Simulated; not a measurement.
# Mg2Tm2, a composed functional: a self-consistent calculation at fixed positions

Program: an electronic-structure code (development build), plane waves with its own PAW datasets. The cell is strained, with displaced atoms. It was generated, and needn't be a real material.

## Input

Lengths are in Å, energies in eV and positions fractional. Keys for the starting density, mixing and convergence are left out.

```yaml
crystal:
  lattice:
    - [7.733217, -0.012692, 0.161419]
    - [-0.006346, 3.557667, -0.070092]
    - [0.08071, -0.070092, 3.611698]
  atoms:
    - { symbol: Mg, position: [0.025875, 0.02377, 0.962127] }
    - { symbol: Mg, position: [0.503287, 0.042184, 0.997925] }
    - { symbol: Tm, position: [0.272318, 0.525647, 0.45737] }
    - { symbol: Tm, position: [0.727707, 0.560731, 0.533605] }
kpoints:
  mp_grid: { grid: [3, 5, 5], shift: [0.0, 0.5, 0.5] }
magnetization:
  spin_polarized: false
scf:
  occupations: { method: fermi_dirac }
  lower_state_search: "off"
hamiltonian:
  pseudopotentials: { kind: paw }
  xc: { exchange: { b88: 0.6, slater: 0.4 }, correlation: pbesol }
basis:
  ecutwfc: 420
```

## Result

- Free energy: -29468.3836 eV per cell, -7367.0959 eV per atom (its zero depends on the PAW datasets)
- Energy extrapolated to zero smearing: -29468.0173 eV per cell
- Valence electrons: 66
- k-points at the start of the run: 38
- Spin: not polarised

Electrons near each atom are the smooth valence density's integral over a sphere (radii in Å: Mg 1.40, Tm 1.40). The spheres may overlap, only waves up to 11 Å⁻¹ are summed, and the values aren't ionic charges.

| Atom | Electrons |
|---|---|
| Mg 1 | 8.96 |
| Mg 2 | 9.15 |
| Tm 3 | 20.97 |
| Tm 4 | 20.92 |

Long-wave Fourier components of the smooth valence density, as its integral over the cell times exp(-iG·r), in electrons:

| h k l | d, Å | Re | Im |
|---|---|---|---|
| 1 0 0 | 7.728 | -6.14 | -1.33 |
| 2 0 0 | 3.864 | -18.9 | -2.87 |
| 0 0 1 | 3.607 | -18.5 | 0.96 |
| 0 1 0 | 3.556 | -18.0 | 6.03 |
| 1 0 1 | 3.324 | -3.33 | 0.52 |
| 1 -1 0 | 3.233 | 8.05 | 0.30 |
| 1 1 0 | 3.228 | 0.89 | -0.45 |
| 1 0 -1 | 3.216 | 11.5 | -2.96 |
| 2 0 1 | 2.695 | 42.9 | 0.05 |
| 2 -1 0 | 2.619 | 38.8 | 7.49 |
| 2 1 0 | 2.614 | 39.7 | -12.7 |
| 0 1 -1 | 2.583 | 39.7 | -12.7 |
| 2 0 -1 | 2.582 | 37.0 | -4.58 |
| 3 0 0 | 2.576 | 10.9 | -2.67 |

This state isn't known to be the ground state.
